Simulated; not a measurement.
# O4LuClBi2, a composed functional: a self-consistent calculation at fixed positions

Program: an electronic-structure code (development build), plane waves with its own PAW datasets. The cell is a crystal's, with a point defect. It was generated, and needn't be a real material.

## Input

Lengths are in Å, energies in eV and positions fractional. Keys for the starting density, mixing and convergence are left out.

```yaml
crystal:
  lattice:
    - [3.815906, 0.003476, -0.027613]
    - [0.003476, 3.862811, 0.000672]
    - [-0.063963, 0.001556, 8.684493]
  atoms:
    - { symbol: O, position: [0.957514, 0.983558, 0.507955] }
    - { symbol: Lu, position: [0.989622, 0.99011, 0.00019] }
    - { symbol: Cl, position: [0.550332, 0.004283, 0.836162] }
    - { symbol: O, position: [0.991552, 0.515861, 0.845003] }
    - { symbol: O, position: [0.484519, 0.997769, 0.122953] }
    - { symbol: O, position: [0.007819, 0.511498, 0.123738] }
    - { symbol: Bi, position: [0.51249, 0.462313, 0.717936] }
    - { symbol: Bi, position: [0.498978, 0.460624, 0.297789] }
kpoints:
  mp_grid: { grid: [5, 5, 2], shift: [0.5, 0.0, 0.0] }
magnetization:
  spin_polarized: false
scf:
  occupations: { method: fermi_dirac, width: 0.0143 }
  lower_state_search: "off"
hamiltonian:
  pseudopotentials: { kind: paw }
  xc: { exchange: r2scan, correlation: pbesol }
basis:
  ecutwfc: 500
```

## Result

- Free energy: -42969.4231 eV per cell, -5371.1779 eV per atom (its zero depends on the PAW datasets)
- Energy extrapolated to zero smearing: -42969.4231 eV per cell
- Valence electrons: 86
- k-points at the start of the run: 26
- Spin: not polarised

Electrons near each atom are the smooth valence density's integral over a sphere (radii in Å: O 0.95, Lu 1.40, Cl 1.28, Bi 1.40). The spheres may overlap, only waves up to 11 Å⁻¹ are summed, and the values aren't ionic charges.

| Atom | Electrons |
|---|---|
| O 1 | 5.39 |
| Lu 2 | 23.47 |
| Cl 3 | 7.12 |
| O 4 | 5.81 |
| O 5 | 5.75 |
| O 6 | 5.73 |
| Bi 7 | 13.21 |
| Bi 8 | 12.40 |

Long-wave Fourier components of the smooth valence density, as its integral over the cell times exp(-iG·r), in electrons:

| h k l | d, Å | Re | Im |
|---|---|---|---|
| 0 0 1 | 8.684 | 25.8 | 2.69 |
| 0 0 2 | 4.342 | 3.50 | -0.26 |
| 0 1 0 | 3.863 | 5.27 | -2.06 |
| 1 0 0 | 3.816 | 6.05 | 4.28 |
| 0 1 1 | 3.530 | 17.5 | 1.73 |
| 0 1 -1 | 3.529 | 17.6 | 2.71 |
| 1 0 -1 | 3.512 | 21.8 | -0.54 |
| 1 0 1 | 3.475 | 16.4 | 0.75 |
| 0 0 3 | 2.895 | 8.88 | -6.31 |
| 1 0 -2 | 2.887 | 35.4 | 1.55 |
| 0 1 2 | 2.886 | 34.5 | 1.67 |
| 0 1 -2 | 2.885 | 33.5 | 7.25 |
| 1 0 2 | 2.846 | 32.1 | 0.86 |
| 1 1 0 | 2.717 | 18.1 | 7.78 |

This state isn't known to be the ground state.
